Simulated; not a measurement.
# BiKS2, PBE: a self-consistent calculation at fixed positions

Program: an electronic-structure code (development build), plane waves with its own PAW datasets. The cell is strained, with displaced atoms. It was generated, and needn't be a real material.

## Input

Lengths are in Å, energies in eV and positions fractional. Keys for the starting density, mixing and convergence are left out.

```yaml
crystal:
  lattice:
    - [2.096115, 3.580001, -0.006653]
    - [-2.091256, 3.577196, -0.028257]
    - [0.036908, -2.421678, 7.19131]
  atoms:
    - { symbol: Bi, position: [0.963303, 0.043601, 0.992419] }
    - { symbol: K, position: [0.526253, 0.550738, 0.523734] }
    - { symbol: S, position: [0.752947, 0.769004, 0.209953] }
    - { symbol: S, position: [0.281472, 0.226868, 0.79326] }
kpoints:
  mp_grid: { grid: [5, 5, 3], shift: [0.5, 0.0, 0.0] }
magnetization:
  spin_polarized: false
scf:
  occupations: { method: fermi_dirac }
  lower_state_search: "off"
hamiltonian:
  pseudopotentials: { kind: paw }
  xc: pbe
basis:
  ecutwfc: 420
```

## Result

- Free energy: -15741.3929 eV per cell, -3935.3482 eV per atom (its zero depends on the PAW datasets)
- Energy extrapolated to zero smearing: -15741.3929 eV per cell
- Valence electrons: 36
- k-points at the start of the run: 38
- Spin: not polarised

Electrons near each atom are the smooth valence density's integral over a sphere (radii in Å: Bi 1.40, K 1.40, S 1.32). The spheres may overlap, only waves up to 11 Å⁻¹ are summed, and the values aren't ionic charges.

| Atom | Electrons |
|---|---|
| Bi 1 | 12.65 |
| K 2 | 7.87 |
| S 3 | 5.25 |
| S 4 | 5.35 |

Long-wave Fourier components of the smooth valence density, as the integral over the cell of the density times exp(-iG·r), in electrons:

| h k l | d, Å | Re | Im |
|---|---|---|---|
| 0 0 1 | 7.179 | 7.99 | 1.73 |
| 0 0 2 | 3.590 | 8.72 | -0.71 |
| 1 0 0 | 3.569 | 2.59 | 3.04 |
| 0 1 0 | 3.554 | 4.23 | -0.62 |
| 1 1 -1 | 3.536 | 1.58 | 1.26 |
| 0 1 -1 | 3.439 | 7.96 | -3.91 |
| 1 0 -1 | 3.424 | 7.96 | 2.16 |
| 1 1 0 | 3.386 | 7.32 | -2.38 |
| 1 0 1 | 3.008 | 17.4 | -0.04 |
| 1 1 -2 | 2.994 | 17.2 | -2.35 |
| 0 1 1 | 2.980 | 17.3 | -3.95 |
| 0 1 -2 | 2.787 | -0.73 | -2.61 |
| 1 0 -2 | 2.764 | 0.61 | 0.54 |
| 1 1 1 | 2.739 | 2.42 | 2.85 |

This state isn't known to be the ground state.
